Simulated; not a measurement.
# IrMn3Si, a composed functional: a self-consistent calculation at fixed positions

Program: an electronic-structure code (development build), plane waves with its own PAW datasets. The cell is a known structure type with other elements put in, at an estimated volume. It was generated, and needn't be a real material.

## Input

Lengths are in Å, energies in eV and positions fractional. Keys for the starting density, mixing and convergence are left out.

```yaml
crystal:
  lattice:
    - [4.01975, 0.0, 0.0]
    - [0.0, 4.01975, 0.0]
    - [0.0, 0.0, 4.01975]
  atoms:
    - { symbol: Ir, position: [0.0, 0.0, 0.0], spin: 1.0 }
    - { symbol: Mn, position: [0.0, 0.5, 0.5], spin: 4.5 }
    - { symbol: Mn, position: [0.5, 0.0, 0.5], spin: -4.5 }
    - { symbol: Mn, position: [0.5, 0.5, 0.0], spin: -4.5 }
    - { symbol: Si, position: [0.5, 0.5, 0.5] }
kpoints:
  mp_grid: { grid: [5, 5, 5], shift: [0, 0, 0] }
magnetization:
  spin_polarized: true
scf:
  occupations: { method: fermi_dirac, width: 0.0274 }
hamiltonian:
  pseudopotentials: { kind: paw }
  xc:
    exchange: pbe
    correlation: pbe
    exx: { coeff: 0.192, omega: 0.131 }
basis:
  ecutwfc: 420
```

## Result

- Free energy: -24261.1806 eV per cell, -4852.2361 eV per atom (its zero depends on the PAW datasets)
- Energy extrapolated to zero smearing: -24261.1799 eV per cell
- Valence electrons: 66
- k-points at the start of the run: 18
- Spin: collinear
- Total spin moment of the cell: about -3.0 μB

Electrons near each atom are the smooth valence density's integral over a sphere (radii in Å: Ir 1.40, Mn 1.40, Si 1.40). The spheres may overlap, only waves up to 11 Å⁻¹ are summed, and the values aren't ionic charges. The spin moments are the program's own, from other spheres that don't overlap.

| Atom | Electrons | Spin moment, μB |
|---|---|---|
| Ir 1 | 15.76 | -0.03 |
| Mn 2 | 15.08 | 2.61 |
| Mn 3 | 15.09 | -2.73 |
| Mn 4 | 15.09 | -2.73 |
| Si 5 | 6.23 | 0.07 |

Long-wave Fourier components of the smooth valence density, as its integral over the cell times exp(-iG·r), in electrons:

| h k l | d, Å | Re | Im |
|---|---|---|---|
| 0 0 1 | 4.020 | -1.63 | 0.00 |
| 0 1 0 | 4.020 | -1.63 | 0.00 |
| 1 0 0 | 4.020 | -1.68 | 0.00 |
| 0 1 1 | 2.842 | 0.38 | 0.00 |
| 0 1 -1 | 2.842 | 0.38 | 0.00 |
| 1 0 1 | 2.842 | 0.38 | 0.00 |
| 1 0 -1 | 2.842 | 0.38 | 0.00 |
| 1 1 0 | 2.842 | 0.38 | 0.00 |
| 1 -1 0 | 2.842 | 0.38 | 0.00 |
| 1 1 1 | 2.321 | 32.6 | 0.00 |
| 1 1 -1 | 2.321 | 32.6 | 0.00 |
| 1 -1 1 | 2.321 | 32.6 | 0.00 |
| 1 -1 -1 | 2.321 | 32.6 | 0.00 |
| 0 0 2 | 2.010 | 28.3 | 0.00 |

This state isn't known to be the ground state.
